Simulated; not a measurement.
# ThC, r2SCAN: a self-consistent calculation at fixed positions

Program: an electronic-structure code (development build), plane waves with its own PAW datasets. The cell matches entry 2106136 of the Crystallography Open Database, at 0.983 times its volume per atom.

## Input

Lengths are in Å, energies in eV and positions fractional. Keys for the starting density, mixing and convergence are left out.

```yaml
crystal:
  lattice:
    - [0.0, 2.886745, 2.886745]
    - [2.886745, 0.0, 2.886745]
    - [2.886745, 2.886745, 0.0]
  atoms:
    - { symbol: Th, position: [0.0, 0.0, 0.0] }
    - { symbol: C, position: [0.5, 0.5, 0.5] }
kpoints:
  mp_grid: { grid: [5, 5, 5], shift: [0.0, 0.0, 0.0] }
magnetization:
  spin_polarized: false
scf:
  occupations: { method: methfessel_paxton, width: 0.0829 }
  lower_state_search: "off"
hamiltonian:
  pseudopotentials: { kind: paw }
  xc: r2scan
basis:
  ecutwfc: 500
```

## Result

- Free energy: -13496.2921 eV per cell, -6748.1460 eV per atom (its zero depends on the PAW datasets)
- Energy extrapolated to zero smearing: -13496.2916 eV per cell
- Valence electrons: 16
- k-points at the start of the run: 10
- Spin: not polarised

Electrons near each atom are the smooth valence density's integral over a sphere (radii in Å: Th 1.40, C 1.06). The spheres may overlap, only waves up to 11 Å⁻¹ are summed, and the values aren't ionic charges.

| Atom | Electrons |
|---|---|
| Th 1 | 8.33 |
| C 2 | 3.44 |

Long-wave Fourier components of the smooth valence density, as its integral over the cell times exp(-iG·r), in electrons:

| h k l | d, Å | Re | Im |
|---|---|---|---|
| 1 1 1 | 3.333 | 1.84 | 0.00 |
| 0 0 1 | 3.333 | 1.84 | 0.00 |
| 0 1 0 | 3.333 | 1.84 | 0.00 |
| 1 0 0 | 3.333 | 1.84 | 0.00 |
| 0 1 1 | 2.887 | 5.80 | 0.00 |
| 1 0 1 | 2.887 | 5.80 | 0.00 |
| 1 1 0 | 2.887 | 5.80 | 0.00 |
| 1 1 2 | 2.041 | 2.27 | 0.00 |
| 1 2 1 | 2.041 | 2.27 | 0.00 |
| 1 -1 0 | 2.041 | 2.27 | 0.00 |
| 2 1 1 | 2.041 | 2.27 | 0.00 |
| 0 1 -1 | 2.041 | 2.27 | 0.00 |
| 1 0 -1 | 2.041 | 2.27 | 0.00 |
| 2 2 1 | 1.741 | -0.25 | 0.00 |

This state isn't known to be the ground state.
